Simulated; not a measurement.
# ScInAg2, r2SCAN: a self-consistent calculation at fixed positions

Program: an electronic-structure code (development build), plane waves with its own PAW datasets. The cell is strained, with displaced atoms. It was generated, and needn't be a real material.

## Input

Lengths are in Å, energies in eV and positions fractional. Keys for the starting density, mixing and convergence are left out.

```yaml
crystal:
  lattice:
    - [-0.048552, 3.30711, 3.244353]
    - [3.426506, -0.089734, 3.285536]
    - [3.37594, 3.297726, -0.039168]
  atoms:
    - { symbol: Sc, position: [0.502431, 0.497278, 0.498747] }
    - { symbol: In, position: [0.010298, 0.985988, 0.996279] }
    - { symbol: Ag, position: [0.256089, 0.25308, 0.244495] }
    - { symbol: Ag, position: [0.743538, 0.764734, 0.744659] }
kpoints:
  mp_grid: { grid: [5, 5, 5], shift: [0.5, 0.0, 0.0] }
magnetization:
  spin_polarized: false
scf:
  occupations: { method: gaussian, width: 0.1561 }
  lower_state_search: "off"
hamiltonian:
  pseudopotentials: { kind: paw }
  xc: r2scan
basis:
  ecutwfc: 500
```

## Result

- Free energy: -22961.6220 eV per cell, -5740.4055 eV per atom (its zero depends on the PAW datasets)
- Energy extrapolated to zero smearing: -22961.6125 eV per cell
- Valence electrons: 62
- k-points at the start of the run: 63
- Spin: not polarised

Electrons near each atom are the smooth valence density's integral over a sphere (radii in Å: Sc 1.40, In 1.40, Ag 1.40). The spheres may overlap, only waves up to 11 Å⁻¹ are summed, and the values aren't ionic charges.

| Atom | Electrons |
|---|---|
| Sc 1 | 9.47 |
| In 2 | 11.57 |
| Ag 3 | 18.20 |
| Ag 4 | 18.21 |

Long-wave Fourier components of the smooth valence density, as the integral over the cell of the density times exp(-iG·r), in electrons:

| h k l | d, Å | Re | Im |
|---|---|---|---|
| 0 1 0 | 3.939 | 2.67 | 0.62 |
| 1 0 0 | 3.873 | 0.43 | -0.48 |
| 0 0 1 | 3.863 | 1.63 | 0.16 |
| 1 1 1 | 3.801 | 1.66 | 0.35 |
| 0 1 1 | 3.424 | -12.2 | 1.72 |
| 1 0 1 | 3.345 | -12.0 | -1.35 |
| 1 1 0 | 3.284 | -12.0 | 1.68 |
| 1 -1 0 | 2.429 | 32.0 | 0.11 |
| 0 1 -1 | 2.372 | 31.2 | -1.42 |
| 1 2 1 | 2.370 | 31.2 | -0.65 |
| 1 0 -1 | 2.370 | 31.3 | -1.31 |
| 1 1 2 | 2.359 | 31.2 | 0.77 |
| 2 1 1 | 2.316 | 30.5 | -0.52 |
| 0 2 1 | 2.074 | -0.69 | 0.91 |

This state isn't known to be the ground state.
